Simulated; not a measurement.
# Au2Tl2Cl8Br, a composed functional: a self-consistent calculation at fixed positions

Program: an electronic-structure code (development build), plane waves with its own PAW datasets. The cell is a crystal's, with a point defect. It was generated, and needn't be a real material.

## Input

Lengths are in Å, energies in eV and positions fractional. Keys for the starting density, mixing and convergence are left out.

```yaml
crystal:
  lattice:
    - [0.011426, 6.061115, 0.032975]
    - [6.343063, -3.018496, -0.039617]
    - [2.129156, -0.04961, -9.74654]
  atoms:
    - { symbol: Au, position: [0.003242, 0.515167, 0.508279] }
    - { symbol: Au, position: [0.53571, 0.508898, 0.010588] }
    - { symbol: Tl, position: [0.241523, 0.010067, 0.744321] }
    - { symbol: Tl, position: [0.764687, 0.990229, 0.239823] }
    - { symbol: Cl, position: [0.817234, 0.123589, 0.56555] }
    - { symbol: Cl, position: [0.657446, 0.877994, 0.927901] }
    - { symbol: Cl, position: [0.221897, 0.903575, 0.417908] }
    - { symbol: Cl, position: [0.331042, 0.122169, 0.068167] }
    - { symbol: Cl, position: [0.717971, 0.519214, 0.635435] }
    - { symbol: Cl, position: [0.183941, 0.454465, 0.858976] }
    - { symbol: Cl, position: [0.254506, 0.462749, 0.349557] }
    - { symbol: Cl, position: [0.828304, 0.535949, 0.148088] }
    - { symbol: Br, position: [0.430755, 0.792108, 0.610421] }
kpoints:
  mp_grid: { grid: [4, 3, 2], shift: [0.5, 0.0, 0.5] }
magnetization:
  spin_polarized: false
scf:
  occupations: { method: fermi_dirac }
  lower_state_search: "off"
hamiltonian:
  pseudopotentials: { kind: paw }
  xc: { exchange: r2scan, correlation: pbe }
basis:
  ecutwfc: 500
```

## Result

- Free energy: -60703.2705 eV per cell, -4669.4823 eV per atom (its zero depends on the PAW datasets)
- Energy extrapolated to zero smearing: -60703.1896 eV per cell
- Valence electrons: 127
- k-points at the start of the run: 12
- Spin: not polarised

Electrons near each atom are the smooth valence density's integral over a sphere (radii in Å: Au 1.40, Tl 1.40, Cl 1.28, Br 1.40). The spheres may overlap, only waves up to 11 Å⁻¹ are summed, and the values aren't ionic charges.

| Atom | Electrons |
|---|---|
| Au 1 | 17.97 |
| Au 2 | 17.85 |
| Tl 3 | 11.13 |
| Tl 4 | 11.07 |
| Cl 5 | 6.20 |
| Cl 6 | 6.21 |
| Cl 7 | 6.21 |
| Cl 8 | 6.18 |
| Cl 9 | 6.37 |
| Cl 10 | 6.14 |
| Cl 11 | 6.21 |
| Cl 12 | 6.29 |
| Br 13 | 6.10 |

Long-wave Fourier components of the smooth valence density, as its integral over the cell times exp(-iG·r), in electrons:

| h k l | d, Å | Re | Im |
|---|---|---|---|
| 0 0 1 | 9.738 | -4.53 | 2.82 |
| 0 1 0 | 6.197 | -15.8 | 6.05 |
| 0 1 1 | 5.833 | -2.44 | -2.67 |
| 1 0 0 | 5.458 | -1.72 | -0.07 |
| 1 -1 0 | 5.432 | -1.54 | 0.60 |
| 1 -1 -1 | 4.971 | 28.0 | 0.13 |
| 1 0 1 | 4.945 | -19.3 | 3.36 |
| 0 0 2 | 4.869 | 20.2 | -9.61 |
| 0 1 -1 | 4.780 | 0.63 | -4.29 |
| 1 0 -1 | 4.596 | -41.9 | 7.49 |
| 1 -1 1 | 4.545 | 42.0 | -6.03 |
| 0 1 2 | 4.310 | -35.0 | 3.97 |
| 1 -1 -2 | 3.831 | 10.6 | -4.06 |
| 1 0 2 | 3.799 | 13.3 | 6.66 |

This state isn't known to be the ground state.
